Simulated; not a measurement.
# As2S6La2, PBE: a self-consistent calculation at fixed positions

Program: an electronic-structure code (development build), plane waves with its own PAW datasets. The cell is a known structure type with other elements put in, then strained and with its atoms displaced. It was generated, and needn't be a real material.

## Input

Lengths are in Å, energies in eV and positions fractional. Keys for the starting density, mixing and convergence are left out.

```yaml
crystal:
  lattice:
    - [4.00388, -0.026622, 0.036926]
    - [2.044792, -6.351343, 0.049403]
    - [-0.089535, 0.046606, -9.510479]
  atoms:
    - { symbol: As, position: [0.017192, 0.999273, 0.994372] }
    - { symbol: As, position: [0.998439, 0.995847, 0.494603] }
    - { symbol: S, position: [0.366915, 0.289533, 0.938111] }
    - { symbol: S, position: [0.649753, 0.707813, 0.437983] }
    - { symbol: S, position: [0.634225, 0.733705, 0.06686] }
    - { symbol: S, position: [0.405272, 0.281143, 0.577635] }
    - { symbol: S, position: [0.07586, 0.822715, 0.748193] }
    - { symbol: S, position: [0.914692, 0.201658, 0.251805] }
    - { symbol: La, position: [0.776604, 0.490283, 0.745082] }
    - { symbol: La, position: [0.271082, 0.502373, 0.259655] }
kpoints:
  mp_grid: { grid: [5, 3, 2], shift: [0.5, 0.5, 0.0] }
magnetization:
  spin_polarized: false
scf:
  occupations: { method: fermi_dirac }
  lower_state_search: "off"
hamiltonian:
  pseudopotentials: { kind: paw }
  xc: pbe
basis:
  ecutwfc: 420
```

## Result

- Free energy: -27634.8976 eV per cell, -2763.4898 eV per atom (its zero depends on the PAW datasets)
- Energy extrapolated to zero smearing: -27634.8953 eV per cell
- Valence electrons: 88
- k-points at the start of the run: 16
- Spin: not polarised

Electrons near each atom are the smooth valence density's integral over a sphere (radii in Å: As 1.40, S 1.32, La 1.40). The spheres may overlap, only waves up to 11 Å⁻¹ are summed, and the values aren't ionic charges.

| Atom | Electrons |
|---|---|
| As 1 | 13.51 |
| As 2 | 13.49 |
| S 3 | 5.21 |
| S 4 | 5.25 |
| S 5 | 5.20 |
| S 6 | 5.27 |
| S 7 | 5.28 |
| S 8 | 5.32 |
| La 9 | 8.16 |
| La 10 | 8.18 |

Long-wave Fourier components of the smooth valence density, as its integral over the cell times exp(-iG·r), in electrons:

| h k l | d, Å | Re | Im |
|---|---|---|---|
| 0 0 1 | 9.509 | -0.81 | 0.37 |
| 0 1 0 | 6.337 | 9.63 | -0.25 |
| 0 1 -1 | 5.297 | 1.76 | -0.82 |
| 0 1 1 | 5.250 | 0.43 | 0.16 |
| 0 0 2 | 4.755 | 13.5 | 1.37 |
| 1 1 0 | 3.832 | 20.0 | -0.20 |
| 0 1 -2 | 3.821 | 29.0 | 0.46 |
| 1 0 0 | 3.803 | 18.8 | 0.00 |
| 0 1 2 | 3.786 | 28.6 | 1.95 |
| 1 1 -1 | 3.580 | -2.17 | -0.94 |
| 1 0 -1 | 3.549 | 2.85 | -3.12 |
| 1 1 1 | 3.529 | 0.40 | -2.30 |
| 1 0 1 | 3.513 | -2.69 | -0.87 |
| 0 0 3 | 3.170 | 2.02 | 0.14 |

This state isn't known to be the ground state.
